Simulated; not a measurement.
# Sr4Fe2F2O6, a composed functional: a self-consistent calculation at fixed positions

Program: an electronic-structure code (development build), plane waves with its own PAW datasets. The cell is a slab in vacuum. It was generated, and needn't be a real material.

## Input

Lengths are in Å, energies in eV and positions fractional. Keys for the starting density, mixing and convergence are left out.

```yaml
crystal:
  lattice:
    - [3.888239, 0.0, 0.0]
    - [-0.065169, -3.91452, 0.0]
    - [0.0, 0.0, 28.19703322]
  atoms:
    - { symbol: Sr, position: [0.245845, 0.269317, 0.55485232], spin: 0.0 }
    - { symbol: Sr, position: [0.753716, 0.741657, 0.44257552], spin: 0.0 }
    - { symbol: Sr, position: [0.230879, 0.245556, 0.68436102], spin: 0.0 }
    - { symbol: Sr, position: [0.744121, 0.740591, 0.31117925], spin: 0.0 }
    - { symbol: Fe, position: [0.74708, 0.763018, 0.62741733], spin: 4.0 }
    - { symbol: Fe, position: [0.237896, 0.252871, 0.37000813], spin: -4.0 }
    - { symbol: F, position: [0.741302, 0.73109, 0.53367354], spin: 0.0 }
    - { symbol: F, position: [0.252128, 0.266995, 0.46756505], spin: 0.0 }
    - { symbol: O, position: [0.744722, 0.269392, 0.61381575], spin: 0.0 }
    - { symbol: O, position: [0.287569, 0.756206, 0.61657073], spin: 0.0 }
    - { symbol: O, position: [0.22897, 0.739023, 0.37821135], spin: 0.0 }
    - { symbol: O, position: [0.747783, 0.251951, 0.38036563], spin: 0.0 }
    - { symbol: O, position: [0.746551, 0.774716, 0.69854985], spin: 0.0 }
    - { symbol: O, position: [0.242116, 0.260832, 0.30145015], spin: 0.0 }
kpoints:
  mp_grid: { grid: [5, 5, 1], shift: [0.0, 0.0, 0.0] }
magnetization:
  spin_polarized: true
scf:
  occupations: { method: fermi_dirac, width: 0.0143 }
hamiltonian:
  pseudopotentials: { kind: paw }
  xc: { exchange: { slater: 0.43, rpbe: 0.57 }, correlation: lyp }
efield:
  axis: 3
  dipole_correction: true
  amplitude: -0.28
basis:
  ecutwfc: 420
```

## Result

- Free energy: -27812.4714 eV per cell, -1986.6051 eV per atom (its zero depends on the PAW datasets)
- Energy extrapolated to zero smearing: -27812.4686 eV per cell
- Valence electrons: 122
- k-points at the start of the run: 13
- Spin: collinear
- Total spin moment of the cell: about -0.1 μB

Electrons near each atom are the smooth valence density's integral over a sphere (radii in Å: Sr 1.40, Fe 1.40, F 0.96, O 0.95). The spheres may overlap, only waves up to 11 Å⁻¹ are summed, and the values aren't ionic charges. The spin moments are the program's own, from other spheres that don't overlap.

| Atom | Electrons | Spin moment, μB |
|---|---|---|
| Sr 1 | 8.06 | 0.00 |
| Sr 2 | 8.02 | 0.00 |
| Sr 3 | 8.02 | 0.00 |
| Sr 4 | 8.01 | 0.00 |
| Fe 5 | 16.17 | 2.92 |
| Fe 6 | 16.20 | -3.06 |
| F 7 | 6.67 | 0.01 |
| F 8 | 6.67 | -0.01 |
| O 9 | 5.67 | 0.13 |
| O 10 | 5.69 | 0.14 |
| O 11 | 5.67 | -0.13 |
| O 12 | 5.67 | -0.14 |
| O 13 | 5.53 | 0.27 |
| O 14 | 5.56 | -0.29 |

Long-wave Fourier components of the smooth valence density, as its integral over the cell times exp(-iG·r), in electrons:

| h k l | d, Å | Re | Im |
|---|---|---|---|
| 0 0 1 | 28.197 | -83.4 | -0.64 |
| 0 0 2 | 14.098 | 4.97 | -0.19 |
| 0 0 3 | 9.399 | 44.0 | 1.90 |
| 0 0 4 | 7.049 | -37.7 | -2.65 |
| 0 0 5 | 5.639 | 7.64 | 1.72 |
| 0 0 6 | 4.699 | 8.99 | -0.05 |
| 0 0 7 | 4.028 | -9.71 | -1.31 |
| 0 1 0 | 3.914 | -2.22 | -0.07 |
| 1 0 0 | 3.888 | 0.48 | 0.27 |
| 0 1 1 | 3.877 | -13.3 | 2.55 |
| 0 1 -1 | 3.877 | 18.0 | -2.18 |
| 1 0 1 | 3.851 | -15.8 | -1.99 |
| 1 0 -1 | 3.851 | 15.7 | 1.52 |
| 0 1 2 | 3.772 | 17.7 | -2.28 |

This state isn't known to be the ground state.
